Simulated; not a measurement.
# Er2Y2Se6Zn2, PBEsol: a self-consistent calculation at fixed positions

Program: an electronic-structure code (development build), plane waves with its own PAW datasets. The cell is a known structure type with other elements put in, at an estimated volume. It was generated, and needn't be a real material.

## Input

Lengths are in Å, energies in eV and positions fractional. Keys for the starting density, mixing and convergence are left out.

```yaml
crystal:
  lattice:
    - [3.923138, 0.0, 0.0]
    - [1.961569, -7.515507, 0.0]
    - [0.0, 0.0, -10.357846]
  atoms:
    - { symbol: Er, position: [0.0, 0.0, 0.0] }
    - { symbol: Er, position: [0.0, 0.0, 0.5] }
    - { symbol: "Y", position: [0.74104, 0.51792, 0.75] }
    - { symbol: "Y", position: [0.25896, 0.48208, 0.25] }
    - { symbol: Se, position: [0.38157, 0.23686, 0.94264] }
    - { symbol: Se, position: [0.61843, 0.76314, 0.44264] }
    - { symbol: Se, position: [0.61843, 0.76314, 0.05736] }
    - { symbol: Se, position: [0.38157, 0.23686, 0.55736] }
    - { symbol: Se, position: [0.05452, 0.89096, 0.75] }
    - { symbol: Se, position: [0.94548, 0.10904, 0.25] }
    - { symbol: Zn, position: [0.45965, 0.0807, 0.75] }
    - { symbol: Zn, position: [0.54035, 0.9193, 0.25] }
kpoints:
  mp_grid: { grid: [5, 3, 2], shift: [0.5, 0.5, 0.0] }
magnetization:
  spin_polarized: false
scf:
  occupations: { method: fermi_dirac }
  lower_state_search: "off"
hamiltonian:
  pseudopotentials: { kind: paw }
  xc: pbesol
basis:
  ecutwfc: 420
```

## Result

- Free energy: -70653.9067 eV per cell, -5887.8256 eV per atom (its zero depends on the PAW datasets)
- Energy extrapolated to zero smearing: -70653.3493 eV per cell
- Valence electrons: 186
- k-points at the start of the run: 16
- Spin: not polarised

Electrons near each atom are the smooth valence density's integral over a sphere (radii in Å: Er 1.40, Y 1.40, Se 1.40, Zn 1.40). The spheres may overlap, only waves up to 11 Å⁻¹ are summed, and the values aren't ionic charges.

| Atom | Electrons |
|---|---|
| Er 1 | 20.29 |
| Er 2 | 20.29 |
| Y 3 | 8.61 |
| Y 4 | 8.61 |
| Se 5 | 15.16 |
| Se 6 | 15.16 |
| Se 7 | 15.16 |
| Se 8 | 15.16 |
| Se 9 | 15.25 |
| Se 10 | 15.25 |
| Zn 11 | 11.66 |
| Zn 12 | 11.66 |

Long-wave Fourier components of the smooth valence density, as its integral over the cell times exp(-iG·r), in electrons:

| h k l | d, Å | Re | Im |
|---|---|---|---|
| 0 1 0 | 7.516 | 69.5 | 0.00 |
| 0 1 1 | 6.083 | 10.6 | 0.00 |
| 0 1 -1 | 6.083 | -10.6 | 0.00 |
| 0 0 2 | 5.179 | 14.6 | 0.00 |
| 0 1 2 | 4.264 | 15.0 | 0.00 |
| 0 1 -2 | 4.264 | 15.0 | 0.00 |
| 1 0 0 | 3.796 | 1.25 | 0.00 |
| 1 1 0 | 3.796 | 1.25 | 0.00 |
| 0 2 0 | 3.758 | 11.6 | 0.00 |
| 1 0 1 | 3.564 | 12.3 | 0.00 |
| 1 0 -1 | 3.564 | -12.3 | 0.00 |
| 1 1 1 | 3.564 | -12.3 | 0.00 |
| 1 1 -1 | 3.564 | 12.3 | 0.00 |
| 0 2 1 | 3.533 | -2.63 | 0.00 |

This state isn't known to be the ground state.
